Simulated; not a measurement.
# OCH4, a composed functional: a self-consistent calculation at fixed positions

Program: an electronic-structure code (development build), plane waves with its own PAW datasets. The system is an isolated atom, molecule or cluster in a periodic box.

## Input

Lengths are in Å, energies in eV and positions fractional. Keys for the starting density, mixing and convergence are left out.

```yaml
crystal:
  lattice:
    - [11.753869, 0.0, 0.0]
    - [0.0, 12.176985, 0.0]
    - [0.0, 0.0, 12.47721]
  atoms:
    - { symbol: O, position: [0.446624386, 0.568746654, 0.556002925] }
    - { symbol: C, position: [0.485362168, 0.495924484, 0.475719529] }
    - { symbol: H, position: [0.517630481, 0.586867196, 0.596807957] }
    - { symbol: H, position: [0.571995234, 0.513259397, 0.448386112] }
    - { symbol: H, position: [0.479255144, 0.413132804, 0.502956906] }
    - { symbol: H, position: [0.428004766, 0.50983983, 0.403192043] }
kpoints:
  mp_grid: { grid: [1, 1, 1], shift: [0.0, 0.0, 0.0] }
magnetization:
  spin_polarized: false
scf:
  occupations: { method: fixed }
  lower_state_search: "off"
hamiltonian:
  pseudopotentials: { kind: paw }
  xc:
    exchange: { pbe: { weight: 1.0, kappa: 0.899, mu: 0.1404 } }
    correlation: pbe
basis:
  ecutwfc: 420
```

## Result

- Free energy: -870.5146 eV per cell, -145.0858 eV per atom (its zero depends on the PAW datasets)
- Valence electrons: 14
- k-points at the start of the run: 1
- Spin: not polarised

Electrons near each atom are the smooth valence density's integral over a sphere (radii in Å: O 0.95, C 1.06, H 0.66). The spheres may overlap, only waves up to 11 Å⁻¹ are summed, and the values aren't ionic charges.

| Atom | Electrons |
|---|---|
| O 1 | 5.93 |
| C 2 | 4.76 |
| H 3 | 0.97 |
| H 4 | 0.88 |
| H 5 | 0.91 |
| H 6 | 0.82 |

Long-wave Fourier components of the smooth valence density, as its integral over the cell times exp(-iG·r), in electrons:

| h k l | d, Å | Re | Im |
|---|---|---|---|
| 0 0 1 | 12.477 | -12.9 | 1.16 |
| 0 1 0 | 12.177 | -12.8 | 2.54 |
| 1 0 0 | 11.754 | -13.0 | -2.47 |
| 0 1 1 | 8.715 | 10.7 | -3.15 |
| 0 1 -1 | 8.715 | 12.8 | -1.36 |
| 1 0 1 | 8.556 | 12.5 | 1.14 |
| 1 0 -1 | 8.556 | 11.5 | 3.33 |
| 1 1 0 | 8.457 | 12.7 | -0.11 |
| 1 -1 0 | 8.457 | 11.2 | 4.53 |
| 1 1 1 | 7.000 | -11.1 | 1.18 |
| 1 1 -1 | 7.000 | -12.2 | -1.06 |
| 1 -1 1 | 7.000 | -11.7 | -3.49 |
| 1 -1 -1 | 7.000 | -8.84 | -4.63 |
| 0 0 2 | 6.239 | 9.90 | -2.05 |

This state isn't known to be the ground state.
